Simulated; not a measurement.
# HgRu4N8, PBE: a self-consistent calculation at fixed positions

Program: an electronic-structure code (development build), plane waves with its own PAW datasets. The cell is disordered. It was generated, and needn't be a real material.

## Input

Lengths are in Å, energies in eV and positions fractional. Keys for the starting density, mixing and convergence are left out.

```yaml
crystal:
  lattice:
    - [5.086382, -0.303202, 0.11181]
    - [-0.027913, 5.639326, 0.274607]
    - [0.777976, 1.135508, 5.323626]
  atoms:
    - { symbol: Hg, position: [0.4438, 0.704166, 0.580731] }
    - { symbol: Ru, position: [0.906791, 0.446531, 0.064427] }
    - { symbol: Ru, position: [0.391997, 0.292128, 0.361602] }
    - { symbol: Ru, position: [0.977943, 0.903333, 0.496553] }
    - { symbol: Ru, position: [0.509863, 0.228127, 0.861092] }
    - { symbol: "N", position: [0.141126, 0.376833, 0.707777] }
    - { symbol: "N", position: [0.019595, 0.095101, 0.963946] }
    - { symbol: "N", position: [0.22227, 0.904008, 0.822051] }
    - { symbol: "N", position: [0.435605, 0.710337, 0.0074] }
    - { symbol: "N", position: [0.730348, 0.73515, 0.234252] }
    - { symbol: "N", position: [0.975593, 0.508873, 0.447157] }
    - { symbol: "N", position: [0.758911, 0.89563, 0.898824] }
    - { symbol: "N", position: [0.692731, 0.051032, 0.215769] }
kpoints:
  mp_grid: { grid: [4, 4, 4], shift: [0.0, 0.0, 0.0] }
magnetization:
  spin_polarized: false
scf:
  occupations: { method: fermi_dirac }
  lower_state_search: "off"
hamiltonian:
  pseudopotentials: { kind: paw }
  xc: pbe
basis:
  ecutwfc: 420
```

## Result

- Free energy: -40369.9657 eV per cell, -3105.3820 eV per atom (its zero depends on the PAW datasets)
- Energy extrapolated to zero smearing: -40369.7542 eV per cell
- Valence electrons: 124
- k-points at the start of the run: 36
- Spin: not polarised

Electrons near each atom are the smooth valence density's integral over a sphere (radii in Å: Hg 1.40, Ru 1.40, N 1.02). The spheres may overlap, only waves up to 11 Å⁻¹ are summed, and the values aren't ionic charges.

| Atom | Electrons |
|---|---|
| Hg 1 | 18.88 |
| Ru 2 | 14.88 |
| Ru 3 | 14.82 |
| Ru 4 | 14.87 |
| Ru 5 | 14.88 |
| N 6 | 4.67 |
| N 7 | 4.58 |
| N 8 | 4.63 |
| N 9 | 4.46 |
| N 10 | 4.64 |
| N 11 | 4.47 |
| N 12 | 4.59 |
| N 13 | 4.63 |

Long-wave Fourier components of the smooth valence density, as its integral over the cell times exp(-iG·r), in electrons:

| h k l | d, Å | Re | Im |
|---|---|---|---|
| 0 1 0 | 5.432 | -2.39 | 0.27 |
| 0 0 1 | 5.241 | -5.89 | 4.08 |
| 1 0 0 | 5.011 | -8.85 | -0.72 |
| 0 1 1 | 4.401 | -7.98 | -12.0 |
| 1 0 1 | 3.980 | 14.5 | 6.59 |
| 1 -1 0 | 3.894 | 6.87 | -0.58 |
| 1 1 0 | 3.503 | -0.85 | 6.28 |
| 1 1 1 | 3.407 | -5.89 | 4.02 |
| 0 1 -1 | 3.353 | 3.41 | -21.8 |
| 1 0 -1 | 3.346 | -5.86 | 20.7 |
| 1 -1 -1 | 3.214 | -13.3 | -2.10 |
| 1 -1 1 | 3.044 | -20.5 | -8.98 |
| 0 2 1 | 2.725 | 9.57 | -10.2 |
| 0 2 0 | 2.716 | -12.8 | 11.1 |

This state isn't known to be the ground state.
